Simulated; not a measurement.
# Hf2Cu4O6, r2SCAN: a self-consistent calculation at fixed positions

Program: an electronic-structure code (development build), plane waves with its own PAW datasets. The cell is a known structure type with other elements put in, then strained and with its atoms displaced. It was generated, and needn't be a real material.

## Input

Lengths are in Å, energies in eV and positions fractional. Keys for the starting density, mixing and convergence are left out.

```yaml
crystal:
  lattice:
    - [4.181248, 0.025549, -0.000958]
    - [0.059721, 9.733948, -0.037038]
    - [-0.000764, -0.012636, 3.346918]
  atoms:
    - { symbol: Hf, position: [0.283338, 0.233237, 0.387626] }
    - { symbol: Hf, position: [0.75382, 0.747241, 0.610873] }
    - { symbol: Cu, position: [0.766729, 0.08064, 0.791338], spin: 1.0 }
    - { symbol: Cu, position: [0.785384, 0.417456, 0.788195], spin: 1.0 }
    - { symbol: Cu, position: [0.241573, 0.922697, 0.182097], spin: 1.0 }
    - { symbol: Cu, position: [0.253174, 0.580341, 0.170706], spin: 1.0 }
    - { symbol: O, position: [0.749862, 0.263821, 0.417611] }
    - { symbol: O, position: [0.222544, 0.762516, 0.532119] }
    - { symbol: O, position: [0.258046, 0.100417, 0.892623] }
    - { symbol: O, position: [0.192828, 0.416986, 0.869099] }
    - { symbol: O, position: [0.769691, 0.904725, 0.13868] }
    - { symbol: O, position: [0.775333, 0.593442, 0.123496] }
kpoints:
  mp_grid: { grid: [4, 2, 5], shift: [0.0, 0.5, 0.0] }
magnetization:
  spin_polarized: true
scf:
  occupations: { method: fermi_dirac }
hamiltonian:
  pseudopotentials: { kind: paw }
  xc: r2scan
basis:
  ecutwfc: 500
```

## Result

- Free energy: -61405.7144 eV per cell, -5117.1429 eV per atom (its zero depends on the PAW datasets)
- Energy extrapolated to zero smearing: -61405.6912 eV per cell
- Valence electrons: 164
- k-points at the start of the run: 20
- Spin: collinear, with every site's spin moment under 0.01 μB

Electrons near each atom are the smooth valence density's integral over a sphere (radii in Å: Hf 1.40, Cu 1.40, O 0.95). The spheres may overlap, only waves up to 11 Å⁻¹ are summed, and the values aren't ionic charges.

| Atom | Electrons |
|---|---|
| Hf 1 | 24.12 |
| Hf 2 | 24.06 |
| Cu 3 | 18.61 |
| Cu 4 | 19.37 |
| Cu 5 | 18.92 |
| Cu 6 | 18.87 |
| O 7 | 5.79 |
| O 8 | 5.81 |
| O 9 | 5.79 |
| O 10 | 5.77 |
| O 11 | 5.73 |
| O 12 | 5.73 |

Long-wave Fourier components of the smooth valence density, as its integral over the cell times exp(-iG·r), in electrons:

| h k l | d, Å | Re | Im |
|---|---|---|---|
| 0 1 0 | 9.733 | 1.97 | -0.25 |
| 0 2 0 | 4.867 | -8.80 | -4.01 |
| 1 0 0 | 4.181 | 6.01 | 0.26 |
| 1 1 0 | 3.859 | -12.1 | 0.31 |
| 1 -1 0 | 3.825 | 6.38 | -6.10 |
| 0 0 1 | 3.347 | -2.44 | 0.17 |
| 0 3 0 | 3.244 | -4.87 | -0.95 |
| 1 2 0 | 3.191 | 2.36 | 2.75 |
| 0 1 -1 | 3.172 | -9.74 | 4.37 |
| 0 1 1 | 3.158 | 6.08 | -0.68 |
| 1 -2 0 | 3.152 | 10.5 | -6.86 |
| 0 2 -1 | 2.768 | 49.2 | -1.70 |
| 0 2 1 | 2.748 | 45.7 | 1.26 |
| 1 0 -1 | 2.613 | 60.8 | -12.2 |

This state isn't known to be the ground state.
